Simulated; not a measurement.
# Pt4Si4Nd2, r2SCAN: a self-consistent calculation at fixed positions

Program: an electronic-structure code (development build), plane waves with its own PAW datasets. The cell matches entry 1538221 of the Crystallography Open Database, at 1.030 times its volume per atom.

## Input

Lengths are in Å, energies in eV and positions fractional. Keys for the starting density, mixing and convergence are left out.

```yaml
crystal:
  lattice:
    - [0.0, 0.0, 9.87825498]
    - [-4.27522093, 4.27522093, 0.0]
    - [2.13761046, 2.13761046, -4.93912749]
  atoms:
    - { symbol: Pt, position: [0.0, 0.75, 0.5], spin: 0.0 }
    - { symbol: Pt, position: [0.5, 0.25, 0.5], spin: 0.0 }
    - { symbol: Pt, position: [0.0, 0.25, 0.5], spin: 0.0 }
    - { symbol: Pt, position: [0.5, 0.75, 0.5], spin: 0.0 }
    - { symbol: Si, position: [0.375, 0.0, 0.0], spin: 0.0 }
    - { symbol: Si, position: [0.875, 0.5, 0.0], spin: 0.0 }
    - { symbol: Si, position: [0.125, 0.5, 0.0], spin: 0.0 }
    - { symbol: Si, position: [0.625, 0.0, 0.0], spin: 0.0 }
    - { symbol: Nd, position: [0.0, 0.0, 0.0], spin: 3.0 }
    - { symbol: Nd, position: [0.5, 0.5, 0.0], spin: 3.0 }
kpoints:
  mp_grid: { grid: [4, 3, 6], shift: [0.5, 0.5, 0.5] }
magnetization:
  spin_polarized: true
scf:
  occupations: { method: fermi_dirac, width: 0.0121 }
hamiltonian:
  pseudopotentials: { kind: paw }
  xc: r2scan
basis:
  ecutwfc: 500
```

## Result

- Free energy: -67404.6936 eV per cell, -6740.4694 eV per atom (its zero depends on the PAW datasets)
- Energy extrapolated to zero smearing: -67404.6909 eV per cell
- Valence electrons: 116
- k-points at the start of the run: 24
- Spin: collinear
- Total spin moment of the cell: about 6.9 μB

Electrons near each atom are the smooth valence density's integral over a sphere (radii in Å: Pt 1.40, Si 1.40, Nd 1.40). The spheres may overlap, only waves up to 11 Å⁻¹ are summed, and the values aren't ionic charges. The spin moments are the program's own, from other spheres that don't overlap.

| Atom | Electrons | Spin moment, μB |
|---|---|---|
| Pt 1 | 17.23 | 0.03 |
| Pt 2 | 17.23 | 0.03 |
| Pt 3 | 17.23 | 0.03 |
| Pt 4 | 17.23 | 0.03 |
| Si 5 | 3.72 | 0.00 |
| Si 6 | 3.72 | 0.00 |
| Si 7 | 3.72 | 0.00 |
| Si 8 | 3.72 | 0.00 |
| Nd 9 | 11.49 | 3.24 |
| Nd 10 | 11.49 | 3.24 |

Long-wave Fourier components of the smooth valence density, as the integral over the cell of the density times exp(-iG·r), in electrons:

| h k l | d, Å | Re | Im |
|---|---|---|---|
| 2 0 -1 | 4.939 | -38.8 | 0.00 |
| 1 1 0 | 3.924 | 11.9 | 0.00 |
| 1 1 -1 | 3.924 | 11.9 | 0.00 |
| 1 -1 0 | 3.924 | 11.9 | 0.00 |
| 1 -1 -1 | 3.924 | 11.9 | 0.00 |
| 0 2 0 | 3.023 | -26.5 | 0.00 |
| 0 0 1 | 3.023 | -26.5 | 0.00 |
| 3 1 -2 | 2.609 | 12.5 | 0.00 |
| 3 1 -1 | 2.609 | 12.5 | 0.00 |
| 3 -1 -2 | 2.609 | 12.5 | 0.00 |
| 3 -1 -1 | 2.609 | 12.5 | 0.00 |
| 2 2 -1 | 2.578 | 47.6 | 0.00 |
| 2 -2 -1 | 2.578 | 47.6 | 0.00 |
| 2 0 0 | 2.578 | 47.6 | 0.00 |

This state isn't known to be the ground state. An open f shell has many self-consistent states, and a run often ends in a higher one.
